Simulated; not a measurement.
# RuKO2, PBE with spin-orbit coupling: a self-consistent calculation at fixed positions

Program: an electronic-structure code (development build), plane waves with its own PAW datasets. The cell is a known structure type with other elements put in, then strained and with its atoms displaced. It was generated, and needn't be a real material.

## Input

Lengths are in Å, energies in eV and positions fractional. Keys for the starting density, mixing and convergence are left out.

```yaml
crystal:
  lattice:
    - [3.457273, -0.011853, 0.007052]
    - [-1.738901, 2.951941, 0.003344]
    - [-1.719542, 1.00201, 5.92145]
  atoms:
    - { symbol: Ru, position: [0.523854, 0.475295, 0.512919], spin: 2, spin_axis: [0.99999, -0.00343, 0.00204] }
    - { symbol: K, position: [0.037201, 0.988889, 0.961083] }
    - { symbol: O, position: [0.198226, 0.784105, 0.680767] }
    - { symbol: O, position: [0.816657, 0.254791, 0.30981] }
kpoints:
  mp_grid: { grid: [6, 6, 3], shift: [0.0, 0.5, 0.5] }
magnetization:
  noncollinear: true
  spin_orbit: true
scf:
  occupations: { method: gaussian, width: 0.0136 }
hamiltonian:
  pseudopotentials: { kind: paw_fr }
  xc: pbe
basis:
  ecutwfc: 420
```

## Result

- Free energy: -8550.8726 eV per cell, -2137.7182 eV per atom (its zero depends on the PAW datasets)
- Energy extrapolated to zero smearing: -8550.8726 eV per cell
- Valence electrons: 37
- k-points at the start of the run: 108
- Spin: spinor wavefunctions
- Total spin moment of the cell: about (0.8, 0.2, -0.5) μB

Electrons near each atom are the smooth valence density's integral over a sphere (radii in Å: Ru 1.40, K 1.40, O 0.95). The spheres may overlap, only waves up to 11 Å⁻¹ are summed, and the values aren't ionic charges. The spin moments are the program's own, under a smooth weight round each atom that overlaps its neighbours', so an atom can show some of a neighbour's spin and they needn't add up to the total.

| Atom | Electrons | Spin moment (x, y, z), μB |
|---|---|---|
| Ru 1 | 14.77 | 0.59, 0.12, -0.33 |
| K 2 | 7.96 | 0.00, 0.00, 0.00 |
| O 3 | 5.59 | 0.12, 0.03, -0.06 |
| O 4 | 5.48 | 0.09, 0.02, -0.05 |

Long-wave Fourier components of the smooth valence density, as its integral over the cell times exp(-iG·r), in electrons:

| h k l | d, Å | Re | Im |
|---|---|---|---|
| 0 0 1 | 5.923 | -10.9 | 2.77 |
| 0 0 2 | 2.961 | 7.47 | 0.44 |
| 1 -1 -1 | 2.949 | -5.44 | -0.53 |
| 1 0 0 | 2.935 | -1.25 | 0.10 |
| 0 1 0 | 2.904 | -3.49 | -1.19 |
| 1 -1 0 | 2.836 | 5.58 | -4.78 |
| 1 0 -1 | 2.814 | 4.76 | -2.15 |
| 0 1 1 | 2.800 | 5.43 | 2.87 |
| 1 -1 -2 | 2.479 | 17.9 | -3.92 |
| 1 0 1 | 2.477 | 17.2 | -1.85 |
| 0 1 -1 | 2.450 | 18.1 | 0.12 |
| 1 -1 1 | 2.290 | 2.41 | 3.03 |
| 1 0 -2 | 2.273 | -1.43 | -2.80 |
| 0 1 2 | 2.273 | 0.57 | 1.67 |

This state isn't known to be the ground state.
